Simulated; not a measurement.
# Ti2F6, PBE: a self-consistent calculation at fixed positions

Program: an electronic-structure code (development build), plane waves with its own PAW datasets. The cell is a known structure type with other elements put in, at an estimated volume. It was generated, and needn't be a real material.

## Input

Lengths are in Å, energies in eV and positions fractional. Keys for the starting density, mixing and convergence are left out.

```yaml
crystal:
  lattice:
    - [0.0, 3.91651161, 3.91651161]
    - [3.91651161, 0.0, 3.91651161]
    - [3.91651161, 3.91651161, 0.0]
  atoms:
    - { symbol: Ti, position: [0.0, 0.0, 0.0], spin: 1.0 }
    - { symbol: Ti, position: [0.5, 0.5, 0.5], spin: 1.0 }
    - { symbol: F, position: [0.75, 0.25, 0.25] }
    - { symbol: F, position: [0.25, 0.75, 0.75] }
    - { symbol: F, position: [0.25, 0.75, 0.25] }
    - { symbol: F, position: [0.75, 0.25, 0.75] }
    - { symbol: F, position: [0.25, 0.25, 0.75] }
    - { symbol: F, position: [0.75, 0.75, 0.25] }
kpoints:
  mp_grid: { grid: [4, 4, 4], shift: [0.0, 0.0, 0.0] }
magnetization:
  spin_polarized: true
scf:
  occupations: { method: fermi_dirac }
hamiltonian:
  pseudopotentials: { kind: paw }
  xc: pbe
basis:
  ecutwfc: 420
```

## Result

- Free energy: -9859.7133 eV per cell, -1232.4642 eV per atom (its zero depends on the PAW datasets)
- Energy extrapolated to zero smearing: -9859.6435 eV per cell
- Valence electrons: 66
- k-points at the start of the run: 8
- Spin: collinear
- Total spin moment of the cell: about 2.0 μB

Electrons near each atom are the smooth valence density's integral over a sphere (radii in Å: Ti 1.40, F 0.96). The spheres may overlap, only waves up to 11 Å⁻¹ are summed, and the values aren't ionic charges. The spin moments are the program's own, from other spheres that don't overlap.

| Atom | Electrons | Spin moment, μB |
|---|---|---|
| Ti 1 | 11.64 | 0.71 |
| Ti 2 | 11.64 | 0.71 |
| F 3 | 6.76 | 0.00 |
| F 4 | 6.76 | 0.00 |
| F 5 | 6.76 | 0.00 |
| F 6 | 6.76 | 0.00 |
| F 7 | 6.76 | 0.00 |
| F 8 | 6.76 | 0.00 |

Long-wave Fourier components of the smooth valence density, as its integral over the cell times exp(-iG·r), in electrons:

| h k l | d, Å | Re | Im |
|---|---|---|---|
| 0 1 1 | 3.917 | 29.1 | 0.00 |
| 1 0 1 | 3.917 | 29.1 | 0.00 |
| 1 1 0 | 3.917 | 29.1 | 0.00 |
| 0 1 -1 | 2.769 | 3.03 | 0.00 |
| 1 0 -1 | 2.769 | 3.03 | 0.00 |
| 1 1 2 | 2.769 | 3.03 | 0.00 |
| 1 2 1 | 2.769 | 3.03 | 0.00 |
| 1 -1 0 | 2.769 | 3.03 | 0.00 |
| 2 1 1 | 2.769 | 3.03 | 0.00 |
| 0 0 2 | 2.261 | -15.8 | 0.00 |
| 0 2 0 | 2.261 | -15.8 | 0.00 |
| 2 0 0 | 2.261 | -15.8 | 0.00 |
| 2 2 2 | 2.261 | -15.8 | 0.00 |
| 0 2 2 | 1.958 | 33.0 | 0.00 |

This state isn't known to be the ground state.
